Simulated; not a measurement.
# SbSr3O, a composed functional: a self-consistent calculation at fixed positions

Program: an electronic-structure code (development build), plane waves with its own PAW datasets. The cell is a known structure type with other elements put in, at an estimated volume. It was generated, and needn't be a real material.

## Input

Lengths are in Å, energies in eV and positions fractional. Keys for the starting density, mixing and convergence are left out.

```yaml
crystal:
  lattice:
    - [5.10486, 0.0, 0.0]
    - [0.0, 5.10486, 0.0]
    - [0.0, 0.0, 5.10486]
  atoms:
    - { symbol: Sb, position: [0.5, 0.5, 0.5] }
    - { symbol: Sr, position: [0.5, 0.0, 0.0] }
    - { symbol: Sr, position: [0.0, 0.5, 0.0] }
    - { symbol: Sr, position: [0.0, 0.0, 0.5] }
    - { symbol: O, position: [0.0, 0.0, 0.0] }
kpoints:
  mp_grid: { grid: [4, 4, 4], shift: [0.0, 0.0, 0.0] }
magnetization:
  spin_polarized: false
scf:
  occupations: { method: fermi_dirac, width: 0.0544 }
  lower_state_search: "off"
hamiltonian:
  pseudopotentials: { kind: paw }
  xc: { exchange: { rpbe: 0.72, rpw86: 0.28 }, correlation: pbe }
basis:
  ecutwfc: 420
```

## Result

- Free energy: -17759.0101 eV per cell, -3551.8020 eV per atom (its zero depends on the PAW datasets)
- Energy extrapolated to zero smearing: -17759.0015 eV per cell
- Valence electrons: 51
- k-points at the start of the run: 10
- Spin: not polarised

Electrons near each atom are the smooth valence density's integral over a sphere (radii in Å: Sb 1.40, Sr 1.40, O 0.95). The spheres may overlap, only waves up to 11 Å⁻¹ are summed, and the values aren't ionic charges.

| Atom | Electrons |
|---|---|
| Sb 1 | 13.13 |
| Sr 2 | 8.11 |
| Sr 3 | 8.11 |
| Sr 4 | 8.11 |
| O 5 | 5.65 |

Long-wave Fourier components of the smooth valence density, as its integral over the cell times exp(-iG·r), in electrons:

| h k l | d, Å | Re | Im |
|---|---|---|---|
| 0 0 1 | 5.105 | 0.42 | 0.00 |
| 0 1 0 | 5.105 | 0.42 | 0.00 |
| 1 0 0 | 5.105 | 0.42 | 0.00 |
| 0 1 1 | 3.610 | 9.68 | 0.00 |
| 0 1 -1 | 3.610 | 9.68 | 0.00 |
| 1 0 1 | 3.610 | 9.68 | 0.00 |
| 1 0 -1 | 3.610 | 9.68 | 0.00 |
| 1 1 0 | 3.610 | 9.68 | 0.00 |
| 1 -1 0 | 3.610 | 9.68 | 0.00 |
| 1 1 1 | 2.947 | -17.7 | 0.00 |
| 1 1 -1 | 2.947 | -17.7 | 0.00 |
| 1 -1 1 | 2.947 | -17.7 | 0.00 |
| 1 -1 -1 | 2.947 | -17.7 | 0.00 |
| 0 0 2 | 2.552 | 23.0 | 0.00 |

This state isn't known to be the ground state.
